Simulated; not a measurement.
# Os2Sb4, r2SCAN with spin-orbit coupling: a self-consistent calculation at fixed positions

Program: an electronic-structure code (development build), plane waves with its own PAW datasets. The cell is a known structure type with other elements put in, at an estimated volume. It was generated, and needn't be a real material.

## Input

Lengths are in Å, energies in eV and positions fractional. Keys for the starting density, mixing and convergence are left out.

```yaml
crystal:
  lattice:
    - [5.954896, 0.0, 0.0]
    - [0.0, 6.801661, 0.0]
    - [0.0, 0.0, 3.298166]
  atoms:
    - { symbol: Os, position: [0.0, 0.0, 0.0] }
    - { symbol: Os, position: [0.5, 0.5, 0.5] }
    - { symbol: Sb, position: [0.17067, 0.36607, 0.0] }
    - { symbol: Sb, position: [0.82933, 0.63393, 0.0] }
    - { symbol: Sb, position: [0.67067, 0.13393, 0.5] }
    - { symbol: Sb, position: [0.32933, 0.86607, 0.5] }
kpoints:
  mp_grid: { grid: [3, 3, 6], shift: [0.5, 0.0, 0.5] }
magnetization:
  noncollinear: true
  spin_orbit: true
scf:
  occupations: { method: fermi_dirac }
hamiltonian:
  pseudopotentials: { kind: paw_fr }
  xc: r2scan
basis:
  ecutwfc: 500
```

## Result

- Free energy: -48699.2569 eV per cell, -8116.5428 eV per atom (its zero depends on the PAW datasets)
- Energy extrapolated to zero smearing: -48699.2548 eV per cell
- Valence electrons: 92
- k-points at the start of the run: 12
- Spin: spinor wavefunctions, with every site's spin moment under 0.01 μB

Electrons near each atom are the smooth valence density's integral over a sphere (radii in Å: Os 1.40, Sb 1.40). The spheres may overlap, only waves up to 11 Å⁻¹ are summed, and the values aren't ionic charges.

| Atom | Electrons |
|---|---|
| Os 1 | 14.86 |
| Os 2 | 14.86 |
| Sb 3 | 13.24 |
| Sb 4 | 13.24 |
| Sb 5 | 13.24 |
| Sb 6 | 13.24 |

Long-wave Fourier components of the smooth valence density, as its integral over the cell times exp(-iG·r), in electrons:

| h k l | d, Å | Re | Im |
|---|---|---|---|
| 1 1 0 | 4.480 | 10.0 | 0.00 |
| 1 -1 0 | 4.480 | 10.0 | 0.00 |
| 0 2 0 | 3.401 | 16.0 | 0.00 |
| 2 0 0 | 2.977 | -1.15 | 0.00 |
| 0 1 1 | 2.968 | -5.37 | 0.00 |
| 0 1 -1 | 2.968 | -5.37 | 0.00 |
| 1 2 0 | 2.953 | 30.3 | 0.00 |
| 1 -2 0 | 2.953 | -30.3 | 0.00 |
| 1 0 1 | 2.885 | 34.1 | 0.00 |
| 1 0 -1 | 2.885 | 34.1 | 0.00 |
| 2 1 0 | 2.728 | -20.5 | 0.00 |
| 2 -1 0 | 2.728 | 20.5 | 0.00 |
| 1 1 1 | 2.656 | -20.8 | 0.00 |
| 1 1 -1 | 2.656 | -20.8 | 0.00 |

This state isn't known to be the ground state.
